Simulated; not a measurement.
# RhF6O2, PBE: a self-consistent calculation at fixed positions

Program: an electronic-structure code (development build), plane waves with its own PAW datasets. The cell is strained, with displaced atoms. It was generated, and needn't be a real material.

## Input

Lengths are in Å, energies in eV and positions fractional. Keys for the starting density, mixing and convergence are left out.

```yaml
crystal:
  lattice:
    - [4.924485, -0.006395, 0.000477]
    - [1.044961, 4.859861, 0.000659]
    - [0.0291, 0.993133, 4.906938]
  atoms:
    - { symbol: Rh, position: [0.996186, 0.003809, 0.999761] }
    - { symbol: F, position: [0.086003, 0.238028, 0.68269] }
    - { symbol: F, position: [0.91057, 0.769025, 0.310785] }
    - { symbol: O, position: [0.541425, 0.574806, 0.551519] }
    - { symbol: O, position: [0.456948, 0.428874, 0.44349] }
    - { symbol: F, position: [0.224899, 0.685147, 0.902904] }
    - { symbol: F, position: [0.772833, 0.312065, 0.094661] }
    - { symbol: F, position: [0.291611, 0.04811, 0.193125] }
    - { symbol: F, position: [0.698476, 0.952023, 0.809417] }
kpoints:
  mp_grid: { grid: [4, 4, 4], shift: [0.5, 0.5, 0.0] }
magnetization:
  spin_polarized: false
scf:
  occupations: { method: fermi_dirac }
  lower_state_search: "off"
hamiltonian:
  pseudopotentials: { kind: paw }
  xc: pbe
basis:
  ecutwfc: 420
```

## Result

- Free energy: -12374.9357 eV per cell, -1374.9929 eV per atom (its zero depends on the PAW datasets)
- Energy extrapolated to zero smearing: -12374.7144 eV per cell
- Valence electrons: 71
- k-points at the start of the run: 32
- Spin: not polarised

Electrons near each atom are the smooth valence density's integral over a sphere (radii in Å: Rh 1.40, F 0.96, O 0.95). The spheres may overlap, only waves up to 11 Å⁻¹ are summed, and the values aren't ionic charges.

| Atom | Electrons |
|---|---|
| Rh 1 | 17.56 |
| F 2 | 6.64 |
| F 3 | 6.66 |
| O 4 | 6.05 |
| O 5 | 6.05 |
| F 6 | 6.64 |
| F 7 | 6.67 |
| F 8 | 6.67 |
| F 9 | 6.66 |

Long-wave Fourier components of the smooth valence density, as its integral over the cell times exp(-iG·r), in electrons:

| h k l | d, Å | Re | Im |
|---|---|---|---|
| 0 0 1 | 4.907 | 14.1 | -0.17 |
| 1 0 0 | 4.813 | 12.8 | 0.28 |
| 0 1 0 | 4.764 | 12.8 | -0.28 |
| 0 1 1 | 3.818 | 19.7 | -0.42 |
| 1 1 0 | 3.814 | 17.2 | -0.02 |
| 1 0 -1 | 3.501 | 15.1 | 0.61 |
| 1 0 1 | 3.375 | 16.5 | 0.34 |
| 1 1 1 | 3.221 | 11.7 | -0.05 |
| 0 1 -1 | 3.123 | 17.5 | 0.01 |
| 1 -1 0 | 3.076 | 14.8 | 0.89 |
| 1 1 -1 | 2.838 | 12.1 | 0.69 |
| 1 -1 -1 | 2.804 | 11.0 | 0.97 |
| 0 0 2 | 2.453 | 3.79 | 0.09 |
| 1 -1 1 | 2.445 | -25.3 | -0.56 |

This state isn't known to be the ground state.
